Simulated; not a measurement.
# Si8Nd4, a composed functional: a self-consistent calculation at fixed positions

Program: an electronic-structure code (development build), plane waves with its own PAW datasets. The cell is a slab in vacuum. It was generated, and needn't be a real material.

## Input

Lengths are in Å, energies in eV and positions fractional. Keys for the starting density, mixing and convergence are left out.

```yaml
crystal:
  lattice:
    - [4.213301, 0.0, 0.0]
    - [-2.074862, 7.262431, 0.0]
    - [0.0, 0.0, 20.414935]
  atoms:
    - { symbol: Si, position: [0.700985, 0.296622, 0.117521] }
    - { symbol: Si, position: [0.820427, 0.456364, 0.294661] }
    - { symbol: Si, position: [0.382786, 0.768266, 0.055946] }
    - { symbol: Si, position: [0.44004, 0.88767, 0.24476] }
    - { symbol: Si, position: [0.289798, 0.379602, 0.095055] }
    - { symbol: Si, position: [0.30528, 0.614318, 0.289445] }
    - { symbol: Si, position: [0.458617, 0.956774, 0.149457] }
    - { symbol: Si, position: [0.634381, 0.170208, 0.338812] }
    - { symbol: Nd, position: [0.975204, 0.032229, 0.017469] }
    - { symbol: Nd, position: [0.100323, 0.239143, 0.228909] }
    - { symbol: Nd, position: [0.758533, 0.637186, 0.175746] }
    - { symbol: Nd, position: [0.97551, 0.894828, 0.372635] }
kpoints:
  mp_grid: { grid: [5, 3, 1], shift: [0.0, 0.5, 0.0] }
magnetization:
  spin_polarized: false
scf:
  occupations: { method: fermi_dirac }
  lower_state_search: standard
hamiltonian:
  pseudopotentials: { kind: paw }
  xc: { exchange: r2scan, correlation: pbe }
basis:
  ecutwfc: 500
```

## Result

- Free energy: -34477.6258 eV per cell, -2873.1355 eV per atom (its zero depends on the PAW datasets)
- Energy extrapolated to zero smearing: -34476.9399 eV per cell
- Valence electrons: 88
- k-points at the start of the run: 8
- Spin: not polarised

Electrons near each atom are the smooth valence density's integral over a sphere (radii in Å: Si 1.40, Nd 1.40). The spheres may overlap, only waves up to 11 Å⁻¹ are summed, and the values aren't ionic charges.

| Atom | Electrons |
|---|---|
| Si 1 | 3.71 |
| Si 2 | 3.83 |
| Si 3 | 3.22 |
| Si 4 | 3.83 |
| Si 5 | 3.63 |
| Si 6 | 3.77 |
| Si 7 | 3.71 |
| Si 8 | 3.35 |
| Nd 9 | 11.53 |
| Nd 10 | 11.65 |
| Nd 11 | 11.64 |
| Nd 12 | 11.50 |

Long-wave Fourier components of the smooth valence density, as its integral over the cell times exp(-iG·r), in electrons:

| h k l | d, Å | Re | Im |
|---|---|---|---|
| 0 0 1 | 20.415 | 20.2 | -61.4 |
| 0 0 2 | 10.207 | -16.1 | -9.88 |
| 0 1 0 | 7.262 | 12.5 | 1.25 |
| 0 1 1 | 6.842 | 2.30 | -4.87 |
| 0 1 -1 | 6.842 | 1.30 | -2.80 |
| 0 0 3 | 6.805 | 7.32 | -1.25 |
| 0 1 2 | 5.918 | 10.4 | 12.9 |
| 0 1 -2 | 5.918 | 17.3 | -7.91 |
| 0 0 4 | 5.104 | 2.31 | 0.05 |
| 0 1 3 | 4.966 | 25.8 | -9.34 |
| 0 1 -3 | 4.966 | 10.9 | 9.10 |
| 0 1 4 | 4.176 | -0.65 | -16.4 |
| 0 1 -4 | 4.176 | 5.36 | -5.76 |
| 0 0 5 | 4.083 | 17.4 | 0.86 |

This state isn't known to be the ground state.
